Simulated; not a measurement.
# SBeO4, r2SCAN: a self-consistent calculation at fixed positions

Program: an electronic-structure code (development build), plane waves with its own PAW datasets. The cell matches entry 1528540 of the Crystallography Open Database, at 0.973 times its volume per atom.

## Input

Lengths are in Å, energies in eV and positions fractional. Keys for the starting density, mixing and convergence are left out.

```yaml
crystal:
  lattice:
    - [0.0, 4.449235, 0.0]
    - [4.449235, 0.0, 0.0]
    - [2.224618, 2.224618, -3.418677]
  atoms:
    - { symbol: S, position: [0.0, 0.0, 0.0] }
    - { symbol: Be, position: [0.75, 0.25, 0.5] }
    - { symbol: O, position: [0.364, 0.002, 0.74] }
    - { symbol: O, position: [0.998, 0.104, 0.26] }
    - { symbol: O, position: [0.896, 0.258, 0.74] }
    - { symbol: O, position: [0.742, 0.636, 0.26] }
kpoints:
  mp_grid: { grid: [5, 5, 5], shift: [0.0, 0.0, 0.5] }
magnetization:
  spin_polarized: false
scf:
  occupations: { method: fermi_dirac, width: 0.0342 }
  lower_state_search: "off"
hamiltonian:
  pseudopotentials: { kind: paw }
  xc: r2scan
basis:
  ecutwfc: 500
```

## Result

- Free energy: -3274.6644 eV per cell, -545.7774 eV per atom (its zero depends on the PAW datasets)
- Energy extrapolated to zero smearing: -3274.6644 eV per cell
- Valence electrons: 32
- k-points at the start of the run: 21
- Spin: not polarised

Electrons near each atom are the smooth valence density's integral over a sphere (radii in Å: S 1.32, Be 1.31, O 0.95). The spheres may overlap, only waves up to 11 Å⁻¹ are summed, and the values aren't ionic charges.

| Atom | Electrons |
|---|---|
| S 1 | 10.01 |
| Be 2 | 5.61 |
| O 3 | 6.06 |
| O 4 | 6.06 |
| O 5 | 6.06 |
| O 6 | 6.06 |

Long-wave Fourier components of the smooth valence density, as its integral over the cell times exp(-iG·r), in electrons:

| h k l | d, Å | Re | Im |
|---|---|---|---|
| 0 1 0 | 3.729 | 8.41 | -5.06 |
| 0 1 1 | 3.729 | 8.41 | 5.06 |
| 1 0 0 | 3.729 | 8.41 | 5.06 |
| 1 0 1 | 3.729 | 8.41 | -5.06 |
| 0 0 1 | 3.419 | 0.83 | 0.00 |
| 1 1 1 | 3.146 | 3.11 | 0.00 |
| 1 -1 0 | 3.146 | 3.11 | 0.00 |
| 1 1 0 | 2.315 | 1.35 | -10.5 |
| 1 1 2 | 2.315 | 1.35 | 10.5 |
| 1 -1 1 | 2.315 | 1.35 | -10.5 |
| 1 -1 -1 | 2.315 | 1.35 | 10.5 |
| 0 2 1 | 2.225 | -5.76 | 0.00 |
| 2 0 1 | 2.225 | -5.76 | 0.00 |
| 0 1 -1 | 2.029 | -3.10 | -2.32 |

This state isn't known to be the ground state.
